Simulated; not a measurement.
# I8Ti2, r2SCAN: a self-consistent calculation at fixed positions

Program: an electronic-structure code (development build), plane waves with its own PAW datasets. The cell is strained, with displaced atoms. It was generated, and needn't be a real material.

## Input

Lengths are in Å, energies in eV and positions fractional. Keys for the starting density, mixing and convergence are left out.

```yaml
crystal:
  lattice:
    - [6.539011, 4.141218, 0.102534]
    - [6.607837, -4.25388, 0.067491]
    - [-0.010832, -0.030428, -7.240255]
  atoms:
    - { symbol: I, position: [0.267911, 0.957762, 0.605029] }
    - { symbol: I, position: [0.054229, 0.738372, 0.892273] }
    - { symbol: I, position: [0.727353, 0.007926, 0.375655] }
    - { symbol: I, position: [0.994648, 0.254736, 0.08082] }
    - { symbol: I, position: [0.508708, 0.268621, 0.898474] }
    - { symbol: I, position: [0.740795, 0.502965, 0.579086] }
    - { symbol: I, position: [0.56111, 0.685386, 0.047167] }
    - { symbol: I, position: [0.278443, 0.459299, 0.454993] }
    - { symbol: Ti, position: [0.339652, 0.64996, 0.745362] }
    - { symbol: Ti, position: [0.69442, 0.306663, 0.267895] }
kpoints:
  mp_grid: { grid: [3, 3, 3], shift: [0.5, 0.5, 0.5] }
magnetization:
  spin_polarized: false
scf:
  occupations: { method: fermi_dirac }
  lower_state_search: "off"
hamiltonian:
  pseudopotentials: { kind: paw }
  xc: r2scan
basis:
  ecutwfc: 500
```

## Result

- Free energy: -65240.0527 eV per cell, -6524.0053 eV per atom (its zero depends on the PAW datasets)
- Energy extrapolated to zero smearing: -65240.0510 eV per cell
- Valence electrons: 160
- k-points at the start of the run: 14
- Spin: not polarised

Electrons near each atom are the smooth valence density's integral over a sphere (radii in Å: I 1.40, Ti 1.40). The spheres may overlap, only waves up to 11 Å⁻¹ are summed, and the values aren't ionic charges.

| Atom | Electrons |
|---|---|
| I 1 | 15.16 |
| I 2 | 15.23 |
| I 3 | 15.17 |
| I 4 | 15.09 |
| I 5 | 15.08 |
| I 6 | 15.09 |
| I 7 | 15.10 |
| I 8 | 15.10 |
| Ti 9 | 11.08 |
| Ti 10 | 10.73 |

Long-wave Fourier components of the smooth valence density, as its integral over the cell times exp(-iG·r), in electrons:

| h k l | d, Å | Re | Im |
|---|---|---|---|
| 0 0 1 | 7.239 | -0.33 | 8.53 |
| 0 1 0 | 7.129 | -19.4 | -2.88 |
| 1 0 0 | 7.021 | -16.5 | 3.02 |
| 1 1 0 | 6.573 | 28.1 | -0.17 |
| 0 1 -1 | 5.081 | 21.5 | 7.83 |
| 1 0 -1 | 5.078 | -24.0 | 7.94 |
| 0 1 1 | 5.078 | -26.4 | -5.26 |
| 1 0 1 | 5.003 | 33.8 | -0.53 |
| 1 1 -1 | 4.902 | 2.93 | -10.3 |
| 1 1 1 | 4.831 | 3.96 | 2.34 |
| 1 -1 0 | 4.197 | -7.16 | -0.62 |
| 1 2 0 | 3.912 | -1.46 | 4.58 |
| 2 1 0 | 3.858 | 2.46 | -5.53 |
| 1 -1 -1 | 3.645 | -27.7 | 4.71 |

This state isn't known to be the ground state.
